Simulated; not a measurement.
# Sn4Zr12, r2SCAN: a self-consistent calculation at fixed positions

Program: an electronic-structure code (development build), plane waves with its own PAW datasets. The cell is a slab in vacuum. It was generated, and needn't be a real material.

## Input

Lengths are in Å, energies in eV and positions fractional. Keys for the starting density, mixing and convergence are left out.

```yaml
crystal:
  lattice:
    - [5.724808, 0.0, 0.0]
    - [0.133133, 5.706554, 0.0]
    - [0.0, 0.0, 27.13862542]
  atoms:
    - { symbol: Sn, position: [0.988757, 0.970649, 0.42035996] }
    - { symbol: Sn, position: [0.007834, 0.016742, 0.63435505] }
    - { symbol: Sn, position: [0.468485, 0.496081, 0.31320673] }
    - { symbol: Sn, position: [0.536906, 0.524287, 0.53098438] }
    - { symbol: Zr, position: [0.995267, 0.508518, 0.47369356] }
    - { symbol: Zr, position: [0.063066, 0.51965, 0.68679328] }
    - { symbol: Zr, position: [0.749514, 0.00922, 0.3216099] }
    - { symbol: Zr, position: [0.792308, 0.999836, 0.52462599] }
    - { symbol: Zr, position: [0.024128, 0.501591, 0.37319246] }
    - { symbol: Zr, position: [0.03762, 0.50557, 0.57675459] }
    - { symbol: Zr, position: [0.261714, 0.993668, 0.32113884] }
    - { symbol: Zr, position: [0.274639, 0.013679, 0.52056378] }
    - { symbol: Zr, position: [0.527618, 0.764149, 0.41924319] }
    - { symbol: Zr, position: [0.552666, 0.76136, 0.63421567] }
    - { symbol: Zr, position: [0.495524, 0.252203, 0.42388319] }
    - { symbol: Zr, position: [0.545036, 0.259775, 0.62459957] }
kpoints:
  mp_grid: { grid: [3, 3, 1], shift: [0.0, 0.5, 0.0] }
magnetization:
  spin_polarized: false
scf:
  occupations: { method: fermi_dirac, width: 0.0162 }
  lower_state_search: "off"
hamiltonian:
  pseudopotentials: { kind: paw }
  xc: r2scan
efield:
  axis: 3
  dipole_correction: true
  amplitude: 0.136
basis:
  ecutwfc: 500
```

## Result

- Free energy: -74493.1033 eV per cell, -4655.8190 eV per atom (its zero depends on the PAW datasets)
- Energy extrapolated to zero smearing: -74493.0912 eV per cell
- Valence electrons: 200
- k-points at the start of the run: 5
- Spin: not polarised

Electrons near each atom are the smooth valence density's integral over a sphere (radii in Å: Sn 1.40, Zr 1.40). The spheres may overlap, only waves up to 11 Å⁻¹ are summed, and the values aren't ionic charges.

| Atom | Electrons |
|---|---|
| Sn 1 | 12.47 |
| Sn 2 | 12.33 |
| Sn 3 | 12.28 |
| Sn 4 | 12.42 |
| Zr 5 | 10.13 |
| Zr 6 | 9.82 |
| Zr 7 | 10.01 |
| Zr 8 | 10.06 |
| Zr 9 | 9.98 |
| Zr 10 | 10.00 |
| Zr 11 | 10.03 |
| Zr 12 | 10.02 |
| Zr 13 | 10.06 |
| Zr 14 | 9.97 |
| Zr 15 | 10.02 |
| Zr 16 | 10.01 |

Long-wave Fourier components of the smooth valence density, as its integral over the cell times exp(-iG·r), in electrons:

| h k l | d, Å | Re | Im |
|---|---|---|---|
| 0 0 1 | 27.139 | -147 | -12.5 |
| 0 0 2 | 13.569 | 37.2 | 7.82 |
| 0 0 3 | 9.046 | 34.3 | 6.90 |
| 0 0 4 | 6.785 | -30.3 | -10.4 |
| 1 0 0 | 5.723 | 0.51 | 0.63 |
| 0 1 0 | 5.707 | 0.59 | 3.50 |
| 1 0 1 | 5.600 | -3.80 | 9.13 |
| 1 0 -1 | 5.600 | 0.62 | -15.0 |
| 0 1 1 | 5.584 | -1.46 | -9.84 |
| 0 1 -1 | 5.584 | -1.66 | 4.70 |
| 0 0 5 | 5.428 | -6.96 | -2.92 |
| 1 0 2 | 5.273 | 5.74 | 0.54 |
| 1 0 -2 | 5.273 | -0.56 | 11.7 |
| 0 1 2 | 5.260 | -0.16 | 6.77 |

This state isn't known to be the ground state.
